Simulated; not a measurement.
# Hf2Te2Ge2, PBE: a self-consistent calculation at fixed positions

Program: an electronic-structure code (development build), plane waves with its own PAW datasets. The cell is a slab in vacuum. It was generated, and needn't be a real material.

## Input

Lengths are in Å, energies in eV and positions fractional. Keys for the starting density, mixing and convergence are left out.

```yaml
crystal:
  lattice:
    - [3.887844, 0.0, 0.0]
    - [-0.004233, -9.382577, 0.0]
    - [0.0, 0.0, 18.53153869]
  atoms:
    - { symbol: Hf, position: [0.573278, 0.196118, 0.42991084] }
    - { symbol: Hf, position: [0.026333, 0.755996, 0.42797837] }
    - { symbol: Te, position: [0.480941, 0.521656, 0.51237041] }
    - { symbol: Te, position: [0.924609, 0.251576, 0.5483482] }
    - { symbol: Ge, position: [0.950473, 0.861872, 0.57202163] }
    - { symbol: Ge, position: [0.497186, 0.910563, 0.48348914] }
kpoints:
  mp_grid: { grid: [5, 2, 1], shift: [0.0, 0.5, 0.0] }
magnetization:
  spin_polarized: false
scf:
  occupations: { method: fermi_dirac }
hamiltonian:
  pseudopotentials: { kind: paw }
  xc: pbe
basis:
  ecutwfc: 420
```

## Result

- Free energy: -53987.9900 eV per cell, -8997.9983 eV per atom (its zero depends on the PAW datasets)
- Energy extrapolated to zero smearing: -53987.8832 eV per cell
- Valence electrons: 112
- k-points at the start of the run: 5
- Spin: not polarised

Electrons near each atom are the smooth valence density's integral over a sphere (radii in Å: Hf 1.40, Te 1.40, Ge 1.40). The spheres may overlap, only waves up to 11 Å⁻¹ are summed, and the values aren't ionic charges.

| Atom | Electrons |
|---|---|
| Hf 1 | 23.71 |
| Hf 2 | 23.82 |
| Te 3 | 13.97 |
| Te 4 | 14.10 |
| Ge 5 | 12.67 |
| Ge 6 | 13.16 |

Long-wave Fourier components of the smooth valence density, as the integral over the cell of the density times exp(-iG·r), in electrons:

| h k l | d, Å | Re | Im |
|---|---|---|---|
| 0 0 1 | 18.532 | -103 | -11.5 |
| 0 1 0 | 9.383 | 14.1 | 5.69 |
| 0 0 2 | 9.266 | 79.4 | 19.7 |
| 0 1 1 | 8.371 | -10.8 | -7.56 |
| 0 1 -1 | 8.371 | -13.6 | -2.60 |
| 0 1 2 | 6.593 | 4.38 | 8.19 |
| 0 1 -2 | 6.593 | 10.1 | -1.28 |
| 0 0 3 | 6.177 | -47.5 | -22.6 |
| 0 1 3 | 5.159 | 3.62 | -8.04 |
| 0 1 -3 | 5.159 | -5.11 | 5.16 |
| 0 2 0 | 4.691 | -35.2 | 7.27 |
| 0 0 4 | 4.633 | 15.5 | 20.1 |
| 0 2 1 | 4.548 | 21.9 | 4.97 |
| 0 2 -1 | 4.548 | 39.1 | -19.1 |

This state isn't known to be the ground state.
